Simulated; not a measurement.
# Ag2C, PBE with spin-orbit coupling: a self-consistent calculation at fixed positions

Program: an electronic-structure code (development build), plane waves with its own PAW datasets. The cell is a known structure type with other elements put in, at an estimated volume. It was generated, and needn't be a real material.

## Input

Lengths are in Å, energies in eV and positions fractional. Keys for the starting density, mixing and convergence are left out.

```yaml
crystal:
  lattice:
    - [0.0, 2.744164, 2.744164]
    - [2.744164, 0.0, 2.744164]
    - [2.744164, 2.744164, 0.0]
  atoms:
    - { symbol: Ag, position: [0.25, 0.25, 0.25] }
    - { symbol: Ag, position: [0.75, 0.75, 0.75] }
    - { symbol: C, position: [0.0, 0.0, 0.0] }
kpoints:
  mp_grid: { grid: [6, 6, 6], shift: [0.0, 0.0, 0.0] }
magnetization:
  noncollinear: true
  spin_orbit: true
scf:
  occupations: { method: fermi_dirac }
hamiltonian:
  pseudopotentials: { kind: paw_fr }
  xc: pbe
basis:
  ecutwfc: 420
```

## Result

- Free energy: -15432.1287 eV per cell, -5144.0429 eV per atom (its zero depends on the PAW datasets)
- Energy extrapolated to zero smearing: -15432.0962 eV per cell
- Valence electrons: 42
- k-points at the start of the run: 16
- Spin: spinor wavefunctions, with every site's spin moment under 0.01 μB

Electrons near each atom are the smooth valence density's integral over a sphere (radii in Å: Ag 1.40, C 1.06). The spheres may overlap, only waves up to 11 Å⁻¹ are summed, and the values aren't ionic charges.

| Atom | Electrons |
|---|---|
| Ag 1 | 18.27 |
| Ag 2 | 18.27 |
| C 3 | 3.45 |

Long-wave Fourier components of the smooth valence density, as its integral over the cell times exp(-iG·r), in electrons:

| h k l | d, Å | Re | Im |
|---|---|---|---|
| 0 0 1 | 3.169 | 2.42 | 0.00 |
| 0 1 0 | 3.169 | 2.42 | 0.00 |
| 1 0 0 | 3.169 | 2.42 | 0.00 |
| 1 1 1 | 3.169 | 2.42 | 0.00 |
| 0 1 1 | 2.744 | -21.5 | 0.00 |
| 1 0 1 | 2.744 | -21.5 | 0.00 |
| 1 1 0 | 2.744 | -21.5 | 0.00 |
| 0 1 -1 | 1.940 | 17.0 | 0.00 |
| 1 0 -1 | 1.940 | 17.0 | 0.00 |
| 1 1 2 | 1.940 | 17.0 | 0.00 |
| 1 2 1 | 1.940 | 17.0 | 0.00 |
| 1 -1 0 | 1.940 | 17.0 | 0.00 |
| 2 1 1 | 1.940 | 17.0 | 0.00 |
| 0 1 2 | 1.655 | 0.58 | 0.00 |

This state isn't known to be the ground state.
